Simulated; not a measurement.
# Pb4Fe3O8Cl, PBE: a self-consistent calculation at fixed positions

Program: an electronic-structure code (development build), plane waves with its own PAW datasets. The cell is strained, with displaced atoms. It was generated, and needn't be a real material.

## Input

Lengths are in Å, energies in eV and positions fractional. Keys for the starting density, mixing and convergence are left out.

```yaml
crystal:
  lattice:
    - [3.976294, 0.029534, -0.016939]
    - [0.029534, 4.018954, 0.001241]
    - [-0.066158, 0.004846, 15.50891]
  atoms:
    - { symbol: Pb, position: [0.999454, 0.99628, 0.999626] }
    - { symbol: Pb, position: [0.995707, 0.995567, 0.234786] }
    - { symbol: Pb, position: [0.997098, 0.000432, 0.502171] }
    - { symbol: Pb, position: [0.003313, 0.010194, 0.743512] }
    - { symbol: Fe, position: [0.504031, 0.499113, 0.364339] }
    - { symbol: Fe, position: [0.49789, 0.498771, 0.620727] }
    - { symbol: Fe, position: [0.503497, 0.507733, 0.871573] }
    - { symbol: O, position: [0.507211, 0.001603, 0.340015] }
    - { symbol: O, position: [0.982555, 0.49462, 0.338077] }
    - { symbol: O, position: [0.50428, 0.503775, 0.482029] }
    - { symbol: O, position: [0.496575, 0.993633, 0.606135] }
    - { symbol: O, position: [0.009654, 0.498088, 0.607481] }
    - { symbol: O, position: [0.501739, 0.499989, 0.745903] }
    - { symbol: O, position: [0.499519, 0.996993, 0.914132] }
    - { symbol: O, position: [0.005802, 0.500895, 0.917555] }
    - { symbol: Cl, position: [0.499682, 0.503121, 0.12176] }
kpoints:
  mp_grid: { grid: [5, 5, 2], shift: [0.0, 0.0, 0.0] }
magnetization:
  spin_polarized: false
scf:
  occupations: { method: fermi_dirac }
  lower_state_search: "off"
hamiltonian:
  pseudopotentials: { kind: paw }
  xc: pbe
basis:
  ecutwfc: 420
```

## Result

- Free energy: -66680.4196 eV per cell, -4167.5262 eV per atom (its zero depends on the PAW datasets)
- Energy extrapolated to zero smearing: -66680.1053 eV per cell
- Valence electrons: 159
- k-points at the start of the run: 26
- Spin: not polarised

Electrons near each atom are the smooth valence density's integral over a sphere (radii in Å: Pb 1.40, Fe 1.40, O 0.95, Cl 1.28). The spheres may overlap, only waves up to 11 Å⁻¹ are summed, and the values aren't ionic charges.

| Atom | Electrons |
|---|---|
| Pb 1 | 11.90 |
| Pb 2 | 11.78 |
| Pb 3 | 11.76 |
| Pb 4 | 11.69 |
| Fe 5 | 16.06 |
| Fe 6 | 16.09 |
| Fe 7 | 15.63 |
| O 8 | 5.55 |
| O 9 | 5.56 |
| O 10 | 5.57 |
| O 11 | 5.58 |
| O 12 | 5.59 |
| O 13 | 5.58 |
| O 14 | 5.56 |
| O 15 | 5.57 |
| Cl 16 | 6.17 |

Long-wave Fourier components of the smooth valence density, as its integral over the cell times exp(-iG·r), in electrons:

| h k l | d, Å | Re | Im |
|---|---|---|---|
| 0 0 1 | 15.508 | -16.7 | 14.5 |
| 0 0 2 | 7.754 | 1.91 | 15.1 |
| 0 0 3 | 5.170 | 15.4 | 20.5 |
| 0 1 0 | 4.019 | -15.9 | 0.58 |
| 1 0 0 | 3.976 | -16.0 | 1.05 |
| 0 1 1 | 3.891 | 11.1 | -8.61 |
| 0 1 -1 | 3.889 | 10.9 | 10.4 |
| 0 0 4 | 3.877 | -17.4 | -2.74 |
| 1 0 -1 | 3.859 | 9.69 | 9.24 |
| 1 0 1 | 3.843 | 12.8 | -10.1 |
| 0 1 2 | 3.569 | 1.40 | -10.3 |
| 0 1 -2 | 3.567 | 2.09 | 11.9 |
| 1 0 -2 | 3.550 | 3.39 | 11.1 |
| 1 0 2 | 3.526 | 0.07 | -11.8 |

This state isn't known to be the ground state.
